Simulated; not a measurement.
# Ti2Ga2Os3, a composed functional: a self-consistent calculation at fixed positions

Program: an electronic-structure code (development build), plane waves with its own PAW datasets. The cell is a crystal's, with a point defect. It was generated, and needn't be a real material.

## Input

Lengths are in Å, energies in eV and positions fractional. Keys for the starting density, mixing and convergence are left out.

```yaml
crystal:
  lattice:
    - [-3.109118, 0.079861, 2.995375]
    - [3.117184, 0.034642, 3.003441]
    - [-0.045219, 6.137361, 0.114503]
  atoms:
    - { symbol: Ti, position: [0.003777, 0.987298, 0.496213] }
    - { symbol: Ti, position: [0.491396, 0.495811, 0.98103] }
    - { symbol: Ga, position: [0.99192, 0.040588, 0.005706] }
    - { symbol: Ga, position: [0.526644, 0.473105, 0.494204] }
    - { symbol: Os, position: [0.98377, 0.483861, 0.262354] }
    - { symbol: Os, position: [0.493406, 0.035159, 0.7423] }
    - { symbol: Os, position: [0.005638, 0.472372, 0.756794] }
kpoints:
  mp_grid: { grid: [4, 4, 3], shift: [0.0, 0.0, 0.5] }
magnetization:
  spin_polarized: false
scf:
  occupations: { method: fermi_dirac }
  lower_state_search: "off"
hamiltonian:
  pseudopotentials: { kind: paw }
  xc: { exchange: { rpw86: 0.56, b88: 0.44 }, correlation: lda }
basis:
  ecutwfc: 420
```

## Result

- Free energy: -47348.8401 eV per cell, -6764.1200 eV per atom (its zero depends on the PAW datasets)
- Energy extrapolated to zero smearing: -47348.7855 eV per cell
- Valence electrons: 98
- k-points at the start of the run: 26
- Spin: not polarised

Electrons near each atom are the smooth valence density's integral over a sphere (radii in Å: Ti 1.40, Ga 1.40, Os 1.40). The spheres may overlap, only waves up to 11 Å⁻¹ are summed, and the values aren't ionic charges.

| Atom | Electrons |
|---|---|
| Ti 1 | 11.20 |
| Ti 2 | 11.25 |
| Ga 3 | 12.48 |
| Ga 4 | 12.57 |
| Os 5 | 15.03 |
| Os 6 | 15.09 |
| Os 7 | 15.06 |

Long-wave Fourier components of the smooth valence density, as its integral over the cell times exp(-iG·r), in electrons:

| h k l | d, Å | Re | Im |
|---|---|---|---|
| 0 0 1 | 6.134 | -1.24 | 14.0 |
| 0 1 0 | 4.325 | -12.4 | -10.0 |
| 1 0 0 | 4.312 | 12.2 | 1.94 |
| 1 0 1 | 3.591 | 5.40 | -13.4 |
| 0 1 1 | 3.563 | 5.76 | 7.75 |
| 0 1 -1 | 3.507 | -0.21 | -10.8 |
| 1 0 -1 | 3.467 | 1.34 | 10.1 |
| 1 -1 0 | 3.113 | 4.71 | -1.34 |
| 0 0 2 | 3.067 | 5.20 | 3.54 |
| 1 1 0 | 2.998 | 5.64 | -2.33 |
| 1 -1 1 | 2.792 | 1.18 | -1.30 |
| 1 -1 -1 | 2.760 | 0.36 | 14.3 |
| 1 1 1 | 2.734 | -1.74 | -9.73 |
| 1 1 -1 | 2.654 | 2.51 | 6.30 |

This state isn't known to be the ground state.
